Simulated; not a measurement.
# CoBr2, a composed functional: a self-consistent calculation at fixed positions

Program: an electronic-structure code (development build), plane waves with its own PAW datasets. The cell is a known structure type with other elements put in, then strained and with its atoms displaced. It was generated, and needn't be a real material.

## Input

Lengths are in Å, energies in eV and positions fractional. Keys for the starting density, mixing and convergence are left out.

```yaml
crystal:
  lattice:
    - [1.895872, 3.292537, 0.004028]
    - [-1.874422, 3.280153, -0.002247]
    - [0.002737, -2.189274, 5.850164]
  atoms:
    - { symbol: Co, position: [0.964026, 0.009729, 0.002493] }
    - { symbol: Br, position: [0.094909, 0.300341, 0.742071] }
    - { symbol: Br, position: [0.70826, 0.783605, 0.238654] }
kpoints:
  mp_grid: { grid: [6, 6, 3], shift: [0.0, 0.5, 0.5] }
magnetization:
  spin_polarized: false
scf:
  occupations: { method: fermi_dirac }
  lower_state_search: "off"
hamiltonian:
  pseudopotentials: { kind: paw }
  xc: { exchange: { pbe: 0.53, rpw86: 0.47 }, correlation: vwn5 }
basis:
  ecutwfc: 420
```

## Result

- Free energy: -10847.5356 eV per cell, -3615.8452 eV per atom (its zero depends on the PAW datasets)
- Energy extrapolated to zero smearing: -10847.4515 eV per cell
- Valence electrons: 31
- k-points at the start of the run: 54
- Spin: not polarised

Electrons near each atom are the smooth valence density's integral over a sphere (radii in Å: Co 1.39, Br 1.40). The spheres may overlap, only waves up to 11 Å⁻¹ are summed, and the values aren't ionic charges.

| Atom | Electrons |
|---|---|
| Co 1 | 16.26 |
| Br 2 | 6.09 |
| Br 3 | 6.09 |

Long-wave Fourier components of the smooth valence density, as the integral over the cell of the density times exp(-iG·r), in electrons:

| h k l | d, Å | Re | Im |
|---|---|---|---|
| 0 0 1 | 5.851 | 15.6 | -0.21 |
| 1 1 -1 | 3.230 | 10.9 | 1.76 |
| 1 0 0 | 3.226 | 14.5 | 4.21 |
| 0 1 0 | 3.205 | 12.6 | -0.71 |
| 1 1 0 | 3.078 | 7.18 | 0.08 |
| 1 0 -1 | 3.069 | 7.66 | 0.10 |
| 0 1 -1 | 3.060 | 7.06 | 1.34 |
| 0 0 2 | 2.925 | 7.02 | -1.06 |
| 1 0 1 | 2.631 | 14.6 | 4.93 |
| 1 1 -2 | 2.630 | 15.5 | 3.23 |
| 0 1 1 | 2.614 | 15.8 | -1.74 |
| 1 1 1 | 2.400 | 11.8 | 2.01 |
| 1 0 -2 | 2.393 | 9.55 | 2.17 |
| 0 1 -2 | 2.392 | 11.1 | -0.32 |

This state isn't known to be the ground state. Spin polarisation was switched off, and a magnetic state may lie much lower.
